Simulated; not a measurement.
# SnB2O6Mg, a composed functional: a self-consistent calculation at fixed positions

Program: an electronic-structure code (development build), plane waves with its own PAW datasets. The cell is a crystal's, with a point defect. It was generated, and needn't be a real material.

## Input

Lengths are in Å, energies in eV and positions fractional. Keys for the starting density, mixing and convergence are left out.

```yaml
crystal:
  lattice:
    - [2.381189, 4.19556, -0.119401]
    - [-2.326687, 4.164093, -0.079945]
    - [-2.386571, 1.255853, 5.087783]
  atoms:
    - { symbol: Sn, position: [0.502282, 0.989985, 0.505147] }
    - { symbol: B, position: [0.267271, 0.468962, 0.805429] }
    - { symbol: O, position: [0.73879, 0.534924, 0.188074] }
    - { symbol: O, position: [0.518535, 0.238566, 0.728891] }
    - { symbol: O, position: [0.237333, 0.779995, 0.732932] }
    - { symbol: O, position: [0.973643, 0.506676, 0.732419] }
    - { symbol: O, position: [0.477966, 0.746103, 0.261505] }
    - { symbol: O, position: [0.767887, 0.20542, 0.260076] }
    - { symbol: B, position: [0.019628, 0.498127, 0.257117] }
    - { symbol: Mg, position: [0.987098, 0.016233, 0.992114] }
kpoints:
  mp_grid: { grid: [5, 5, 4], shift: [0.5, 0.5, 0.0] }
magnetization:
  spin_polarized: false
scf:
  occupations: { method: fermi_dirac, width: 0.0785 }
  lower_state_search: "off"
hamiltonian:
  pseudopotentials: { kind: paw }
  xc: { exchange: r2scan, correlation: pbe }
basis:
  ecutwfc: 500
```

## Result

- Free energy: -11682.9084 eV per cell, -1168.2908 eV per atom (its zero depends on the PAW datasets)
- Energy extrapolated to zero smearing: -11682.9063 eV per cell
- Valence electrons: 66
- k-points at the start of the run: 51
- Spin: not polarised

Electrons near each atom are the smooth valence density's integral over a sphere (radii in Å: Sn 1.40, B 1.15, O 0.95, Mg 1.40). The spheres may overlap, only waves up to 11 Å⁻¹ are summed, and the values aren't ionic charges.

| Atom | Electrons |
|---|---|
| Sn 1 | 12.45 |
| B 2 | 5.73 |
| O 3 | 6.28 |
| O 4 | 5.97 |
| O 5 | 5.99 |
| O 6 | 5.96 |
| O 7 | 5.91 |
| O 8 | 5.85 |
| B 9 | 3.96 |
| Mg 10 | 9.32 |

Long-wave Fourier components of the smooth valence density, as the integral over the cell of the density times exp(-iG·r), in electrons:

| h k l | d, Å | Re | Im |
|---|---|---|---|
| 0 0 1 | 5.096 | -2.63 | 1.26 |
| 1 1 0 | 4.078 | 1.47 | -3.40 |
| 1 0 0 | 3.944 | -4.49 | 4.11 |
| 0 1 1 | 3.932 | -2.40 | -0.66 |
| 1 0 -1 | 3.687 | 4.05 | -1.00 |
| 0 1 0 | 3.612 | 6.81 | 0.89 |
| 1 1 1 | 3.594 | 3.26 | -4.08 |
| 1 1 -1 | 2.889 | 25.4 | 1.65 |
| 0 1 2 | 2.776 | 21.7 | 2.09 |
| 1 0 1 | 2.752 | 25.2 | 4.89 |
| 0 0 2 | 2.548 | -10.4 | -3.47 |
| 1 0 -2 | 2.501 | -0.42 | -2.18 |
| 0 1 -1 | 2.458 | -2.46 | -0.47 |
| 1 1 2 | 2.413 | -4.71 | 2.95 |

This state isn't known to be the ground state.
